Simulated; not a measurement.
# Pt3Cu3Ce3, a composed functional: a self-consistent calculation at fixed positions

Program: an electronic-structure code (development build), plane waves with its own PAW datasets. The cell is a known structure type with other elements put in, then strained and with its atoms displaced. It was generated, and needn't be a real material.

## Input

Lengths are in Å, energies in eV and positions fractional. Keys for the starting density, mixing and convergence are left out.

```yaml
crystal:
  lattice:
    - [7.200724, -0.127275, 0.015439]
    - [-3.710585, 6.396452, -0.035223]
    - [0.008086, -0.016632, 3.582326]
  atoms:
    - { symbol: Pt, position: [0.999719, 0.998126, 0.008657] }
    - { symbol: Cu, position: [0.753791, 0.99922, 0.504378] }
    - { symbol: Cu, position: [0.221154, 0.219547, 0.543974] }
    - { symbol: Cu, position: [0.024695, 0.732958, 0.491748] }
    - { symbol: Pt, position: [0.328028, 0.678819, 0.478826] }
    - { symbol: Pt, position: [0.678359, 0.342913, 0.497972] }
    - { symbol: Ce, position: [0.427069, 0.009954, 0.028218] }
    - { symbol: Ce, position: [0.560516, 0.574544, 0.044539] }
    - { symbol: Ce, position: [0.989893, 0.395969, 0.966225] }
kpoints:
  mp_grid: { grid: [3, 3, 5], shift: [0.0, 0.5, 0.5] }
magnetization:
  spin_polarized: false
scf:
  occupations: { method: gaussian, width: 0.0612 }
  lower_state_search: "off"
hamiltonian:
  pseudopotentials: { kind: paw }
  xc:
    exchange: { pbe: { weight: 1.0, kappa: 1.059, mu: 0.1735 } }
    correlation: pbesol
basis:
  ecutwfc: 420
```

## Result

- Free energy: -76876.8848 eV per cell, -8541.8761 eV per atom (its zero depends on the PAW datasets)
- Energy extrapolated to zero smearing: -76876.8706 eV per cell
- Valence electrons: 147
- k-points at the start of the run: 23
- Spin: not polarised

Electrons near each atom are the smooth valence density's integral over a sphere (radii in Å: Pt 1.40, Cu 1.40, Ce 1.40). The spheres may overlap, only waves up to 11 Å⁻¹ are summed, and the values aren't ionic charges.

| Atom | Electrons |
|---|---|
| Pt 1 | 17.17 |
| Cu 2 | 18.69 |
| Cu 3 | 18.81 |
| Cu 4 | 18.69 |
| Pt 5 | 17.33 |
| Pt 6 | 17.28 |
| Ce 7 | 9.58 |
| Ce 8 | 9.53 |
| Ce 9 | 9.58 |

Long-wave Fourier components of the smooth valence density, as its integral over the cell times exp(-iG·r), in electrons:

| h k l | d, Å | Re | Im |
|---|---|---|---|
| 1 -1 0 | 6.353 | 5.38 | 0.81 |
| 0 1 0 | 6.330 | 13.0 | -0.50 |
| 1 0 0 | 6.165 | 14.9 | -2.20 |
| 1 -2 0 | 3.697 | 18.7 | 27.2 |
| 2 -1 0 | 3.599 | 10.6 | -18.7 |
| 1 1 0 | 3.586 | 17.9 | 12.9 |
| 0 0 1 | 3.582 | -41.4 | -0.08 |
| 2 -2 0 | 3.177 | -0.90 | 7.54 |
| 0 2 0 | 3.165 | -4.47 | -6.56 |
| 1 -1 1 | 3.131 | 8.49 | 4.07 |
| 0 1 -1 | 3.130 | -3.93 | -3.32 |
| 1 -1 -1 | 3.110 | 10.2 | -2.32 |
| 0 1 1 | 3.106 | 10.3 | -1.49 |
| 1 0 -1 | 3.098 | -2.31 | -2.01 |

This state isn't known to be the ground state.
